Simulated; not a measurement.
# LuPd3B, a composed functional: a self-consistent calculation at fixed positions

Program: an electronic-structure code (development build), plane waves with its own PAW datasets. The cell is a known structure type with other elements put in, then strained and with its atoms displaced. It was generated, and needn't be a real material.

## Input

Lengths are in Å, energies in eV and positions fractional. Keys for the starting density, mixing and convergence are left out.

```yaml
crystal:
  lattice:
    - [4.115129, -0.007255, 0.006846]
    - [-0.007255, 3.961954, 0.019527]
    - [0.006846, 0.019527, 4.047102]
  atoms:
    - { symbol: Lu, position: [0.967518, 0.980851, 0.033662] }
    - { symbol: Pd, position: [0.990146, 0.501435, 0.485761] }
    - { symbol: Pd, position: [0.469843, 0.003882, 0.520788] }
    - { symbol: Pd, position: [0.459118, 0.536686, 0.999435] }
    - { symbol: B, position: [0.501055, 0.544684, 0.436322] }
kpoints:
  mp_grid: { grid: [3, 3, 3], shift: [0, 0, 0] }
magnetization:
  spin_polarized: false
scf:
  occupations: { method: gaussian, width: 0.2668 }
hamiltonian:
  pseudopotentials: { kind: paw }
  xc:
    exchange: pbe
    correlation: pbe
    exx: { coeff: 0.197, omega: 0.182 }
basis:
  ecutwfc: 420
```

## Result

The hybrid ran on the mesh above. Its free energy and density were then corrected to a 5×5×5 mesh, by adding the change that a PBE run showed between the two meshes.

- Free energy: -35813.9944 eV per cell, -7162.7989 eV per atom (its zero depends on the PAW datasets)
- Valence electrons: 82
- k-points at the start of the run: 14
- Spin: not polarised

Electrons near each atom are the smooth valence density's integral over a sphere (radii in Å: Lu 1.40, Pd 1.40, B 1.15). The spheres may overlap, only waves up to 11 Å⁻¹ are summed, and the values aren't ionic charges.

| Atom | Electrons |
|---|---|
| Lu 1 | 23.06 |
| Pd 2 | 17.87 |
| Pd 3 | 17.96 |
| Pd 4 | 18.02 |
| B 5 | 4.04 |

Long-wave Fourier components of the smooth valence density, as its integral over the cell times exp(-iG·r), in electrons:

| h k l | d, Å | Re | Im |
|---|---|---|---|
| 1 0 0 | 4.115 | 4.14 | -1.32 |
| 0 0 1 | 4.047 | 3.74 | -4.36 |
| 0 1 0 | 3.962 | 4.19 | 5.91 |
| 1 0 1 | 2.890 | 7.10 | -3.59 |
| 1 0 -1 | 2.881 | 4.97 | 7.23 |
| 1 -1 0 | 2.859 | 5.56 | 3.83 |
| 1 1 0 | 2.849 | 5.93 | 2.76 |
| 0 1 1 | 2.845 | 7.01 | 3.83 |
| 0 1 -1 | 2.817 | 5.78 | 4.85 |
| 1 -1 -1 | 2.340 | 38.8 | 11.5 |
| 1 1 1 | 2.340 | 40.8 | 3.41 |
| 1 -1 1 | 2.330 | 39.7 | 4.08 |
| 1 1 -1 | 2.319 | 38.4 | 10.4 |
| 2 0 0 | 2.058 | 33.9 | 12.7 |

This state isn't known to be the ground state.
